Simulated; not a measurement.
# MnKCs2F6, r2SCAN +U: a self-consistent calculation at fixed positions

Program: an electronic-structure code (development build), plane waves with its own PAW datasets. The cell matches entry 1522258 of the Crystallography Open Database, at 1.012 times its volume per atom.

## Input

Lengths are in Å, energies in eV and positions fractional. Keys for the starting density, mixing and convergence are left out.

```yaml
crystal:
  lattice:
    - [0.0, 4.55232797, 4.55232797]
    - [4.55232797, 0.0, 4.55232797]
    - [4.55232797, 4.55232797, 0.0]
  atoms:
    - { symbol: Mn, position: [0.0, 0.0, 0.0] }
    - { symbol: K, position: [0.5, 0.5, 0.5] }
    - { symbol: Cs, position: [0.25, 0.25, 0.25] }
    - { symbol: Cs, position: [0.75, 0.75, 0.75] }
    - { symbol: F, position: [0.213, 0.213, 0.787] }
    - { symbol: F, position: [0.787, 0.787, 0.213] }
    - { symbol: F, position: [0.787, 0.213, 0.213] }
    - { symbol: F, position: [0.213, 0.787, 0.787] }
    - { symbol: F, position: [0.213, 0.787, 0.213] }
    - { symbol: F, position: [0.787, 0.213, 0.787] }
kpoints:
  mp_grid: { grid: [4, 4, 4], shift: [0.0, 0.0, 0.0] }
magnetization:
  spin_polarized: true
scf:
  occupations: { method: fermi_dirac, width: 0.0282 }
hamiltonian:
  pseudopotentials: { kind: paw }
  xc: r2scan
  hubbard:
    projectors: all-electron-ortho-atomic
    sites: [{ species: Mn, l: d, u: 3.04, j: 0.66 }]
basis:
  ecutwfc: 500
```

## Result

- Free energy: -21688.8018 eV per cell, -2168.8802 eV per atom (its zero depends on the PAW datasets)
- Energy extrapolated to zero smearing: -21688.8018 eV per cell
- Valence electrons: 84
- k-points at the start of the run: 36 (the crystal's symmetry wasn't imposed)
- Spin: collinear
- Total spin moment of the cell: about 4.0 μB

Electrons near each atom are the smooth valence density's integral over a sphere (radii in Å: Mn 1.40, K 1.40, Cs 1.40, F 0.96). The spheres may overlap, only waves up to 11 Å⁻¹ are summed, and the values aren't ionic charges. The spin moments are the program's own, from other spheres that don't overlap.

| Atom | Electrons | Spin moment, μB |
|---|---|---|
| Mn 1 | 14.98 | 3.37 |
| K 2 | 7.87 | 0.00 |
| Cs 3 | 6.68 | 0.00 |
| Cs 4 | 6.68 | 0.00 |
| F 5 | 6.72 | -0.01 |
| F 6 | 6.72 | -0.01 |
| F 7 | 6.75 | 0.05 |
| F 8 | 6.75 | 0.05 |
| F 9 | 6.75 | 0.05 |
| F 10 | 6.75 | 0.05 |

Eigenvalues of the Hubbard occupation matrices (spin up; spin down):

- Mn 1 3d: 0.32 0.99 0.99 0.99 0.99; 0.06 0.06 0.06 0.15 0.21

Long-wave Fourier components of the smooth valence density, as its integral over the cell times exp(-iG·r), in electrons:

| h k l | d, Å | Re | Im |
|---|---|---|---|
| 0 0 1 | 5.257 | 14.7 | 0.00 |
| 0 1 0 | 5.257 | 14.7 | 0.00 |
| 1 0 0 | 5.257 | 14.7 | 0.00 |
| 1 1 1 | 5.257 | 14.7 | 0.00 |
| 0 1 1 | 4.552 | 22.3 | 0.00 |
| 1 0 1 | 4.552 | 22.3 | 0.00 |
| 1 1 0 | 4.552 | 22.5 | 0.00 |
| 0 1 -1 | 3.219 | 13.7 | 0.00 |
| 1 0 -1 | 3.219 | 13.7 | 0.00 |
| 1 1 2 | 3.219 | 13.5 | 0.00 |
| 1 2 1 | 3.219 | 13.7 | 0.00 |
| 1 -1 0 | 3.219 | 13.5 | 0.00 |
| 2 1 1 | 3.219 | 13.7 | 0.00 |
| 0 1 2 | 2.745 | 2.99 | 0.00 |

This state isn't known to be the ground state.
